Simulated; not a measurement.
# Ga2H2Ni2Cs2, PBEsol: a self-consistent calculation at fixed positions

Program: an electronic-structure code (development build), plane waves with its own PAW datasets. The cell is a known structure type with other elements put in, at an estimated volume. It was generated, and needn't be a real material.

## Input

Lengths are in Å, energies in eV and positions fractional. Keys for the starting density, mixing and convergence are left out.

```yaml
crystal:
  lattice:
    - [2.26255448, 3.91886091, 0.0]
    - [6.78766545, -3.91886091, 0.0]
    - [0.0, 0.0, 5.34736433]
  atoms:
    - { symbol: Ga, position: [0.0, 0.6667, 0.5877] }
    - { symbol: Ga, position: [0.5, 0.1667, 0.5877] }
    - { symbol: H, position: [0.0, 0.6667, 0.9092] }
    - { symbol: H, position: [0.5, 0.1667, 0.9092] }
    - { symbol: Ni, position: [0.0, 0.3333, 0.4594], spin: 2, spin_axis: [0.12438, 0.93626, 0.32854] }
    - { symbol: Ni, position: [0.5, 0.8333, 0.4594], spin: 2, spin_axis: [-0.92269, 0.02371, -0.3848] }
    - { symbol: Cs, position: [0.0, 0.0, 0.0] }
    - { symbol: Cs, position: [0.5, 0.5, 0.0] }
kpoints:
  mp_grid: { grid: [4, 3, 4], shift: [0.0, 0.5, 0.5] }
magnetization:
  noncollinear: true
  spin_orbit: false
scf:
  occupations: { method: fermi_dirac }
hamiltonian:
  pseudopotentials: { kind: paw }
  xc: pbesol
basis:
  ecutwfc: 420
```

## Result

- Free energy: -30296.0226 eV per cell, -3787.0028 eV per atom (its zero depends on the PAW datasets)
- Energy extrapolated to zero smearing: -30295.9562 eV per cell
- Valence electrons: 82
- k-points at the start of the run: 18
- Spin: spinor wavefunctions, with every site's spin moment under 0.01 μB

Electrons near each atom are the smooth valence density's integral over a sphere (radii in Å: Ga 1.40, H 0.66, Ni 1.38, Cs 1.40). The spheres may overlap, only waves up to 11 Å⁻¹ are summed, and the values aren't ionic charges.

| Atom | Electrons |
|---|---|
| Ga 1 | 11.89 |
| Ga 2 | 11.89 |
| H 3 | 0.66 |
| H 4 | 0.66 |
| Ni 5 | 17.16 |
| Ni 6 | 17.16 |
| Cs 7 | 6.67 |
| Cs 8 | 6.67 |

Long-wave Fourier components of the smooth valence density, as its integral over the cell times exp(-iG·r), in electrons:

| h k l | d, Å | Re | Im |
|---|---|---|---|
| 0 0 1 | 5.347 | -37.3 | 4.67 |
| 0 2 0 | 3.919 | -17.1 | 6.92 |
| 1 -1 0 | 3.919 | -17.1 | 6.92 |
| 1 1 0 | 3.919 | -17.1 | -6.92 |
| 0 2 1 | 3.161 | 42.5 | -12.6 |
| 0 2 -1 | 3.161 | 12.3 | -8.99 |
| 1 -1 1 | 3.161 | 42.5 | -12.6 |
| 1 -1 -1 | 3.161 | 12.3 | -9.00 |
| 1 1 1 | 3.161 | 12.3 | 9.00 |
| 1 1 -1 | 3.161 | 42.5 | 12.6 |
| 0 0 2 | 2.674 | 35.2 | -1.36 |
| 1 -3 0 | 2.263 | 42.0 | -0.01 |
| 1 3 0 | 2.263 | 42.0 | 0.01 |
| 2 0 0 | 2.263 | 42.0 | 0.00 |

This state isn't known to be the ground state.
